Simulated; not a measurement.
# Ru2Rb2Br6, a composed functional: a self-consistent calculation at fixed positions

Program: an electronic-structure code (development build), plane waves with its own PAW datasets. The cell is a known structure type with other elements put in, at an estimated volume. It was generated, and needn't be a real material.

## Input

Lengths are in Å, energies in eV and positions fractional. Keys for the starting density, mixing and convergence are left out.

```yaml
crystal:
  lattice:
    - [3.712267, 6.429832, 0.0]
    - [-3.712267, 6.429832, 0.0]
    - [0.0, 0.0, 6.341704]
  atoms:
    - { symbol: Ru, position: [0.0, 0.0, 0.0] }
    - { symbol: Ru, position: [0.0, 0.0, 0.5] }
    - { symbol: Rb, position: [0.3333, 0.3334, 0.75] }
    - { symbol: Rb, position: [0.6666, 0.6667, 0.25] }
    - { symbol: Br, position: [0.157, 0.686, 0.25] }
    - { symbol: Br, position: [0.314, 0.843, 0.75] }
    - { symbol: Br, position: [0.157, 0.157, 0.25] }
    - { symbol: Br, position: [0.843, 0.314, 0.75] }
    - { symbol: Br, position: [0.686, 0.157, 0.25] }
    - { symbol: Br, position: [0.843, 0.843, 0.75] }
kpoints:
  mp_grid: { grid: [3, 3, 3], shift: [0.0, 0.0, 0.5] }
magnetization:
  spin_polarized: false
scf:
  occupations: { method: fermi_dirac, width: 0.0169 }
  lower_state_search: "off"
hamiltonian:
  pseudopotentials: { kind: paw }
  xc:
    exchange: { pbe: { weight: 1.0, kappa: 0.578, mu: 0.2598 } }
    correlation: { pbe: { weight: 1.0, beta: 0.0673 } }
basis:
  ecutwfc: 420
```

## Result

- Free energy: -35161.5834 eV per cell, -3516.1583 eV per atom (its zero depends on the PAW datasets)
- Energy extrapolated to zero smearing: -35161.5834 eV per cell
- Valence electrons: 92
- k-points at the start of the run: 8
- Spin: not polarised

Electrons near each atom are the smooth valence density's integral over a sphere (radii in Å: Ru 1.40, Rb 1.40, Br 1.40). The spheres may overlap, only waves up to 11 Å⁻¹ are summed, and the values aren't ionic charges.

| Atom | Electrons |
|---|---|
| Ru 1 | 15.07 |
| Ru 2 | 15.07 |
| Rb 3 | 7.42 |
| Rb 4 | 7.42 |
| Br 5 | 6.12 |
| Br 6 | 6.12 |
| Br 7 | 6.13 |
| Br 8 | 6.12 |
| Br 9 | 6.12 |
| Br 10 | 6.13 |

Long-wave Fourier components of the smooth valence density, as its integral over the cell times exp(-iG·r), in electrons:

| h k l | d, Å | Re | Im |
|---|---|---|---|
| 0 1 0 | 6.430 | 29.4 | 0.00 |
| 1 0 0 | 6.430 | 29.4 | 0.00 |
| 1 1 0 | 6.430 | 29.4 | 0.00 |
| 0 1 1 | 4.515 | 3.39 | 0.00 |
| 0 1 -1 | 4.515 | -3.39 | 0.00 |
| 1 0 1 | 4.515 | 3.39 | 0.00 |
| 1 0 -1 | 4.515 | -3.39 | 0.00 |
| 1 1 1 | 4.515 | -3.39 | 0.00 |
| 1 1 -1 | 4.515 | 3.39 | 0.00 |
| 1 -1 0 | 3.712 | 25.3 | 0.01 |
| 1 2 0 | 3.712 | 25.3 | 0.00 |
| 2 1 0 | 3.712 | 25.3 | 0.00 |
| 0 2 0 | 3.215 | 6.53 | 0.00 |
| 2 0 0 | 3.215 | 6.53 | 0.00 |

This state isn't known to be the ground state.
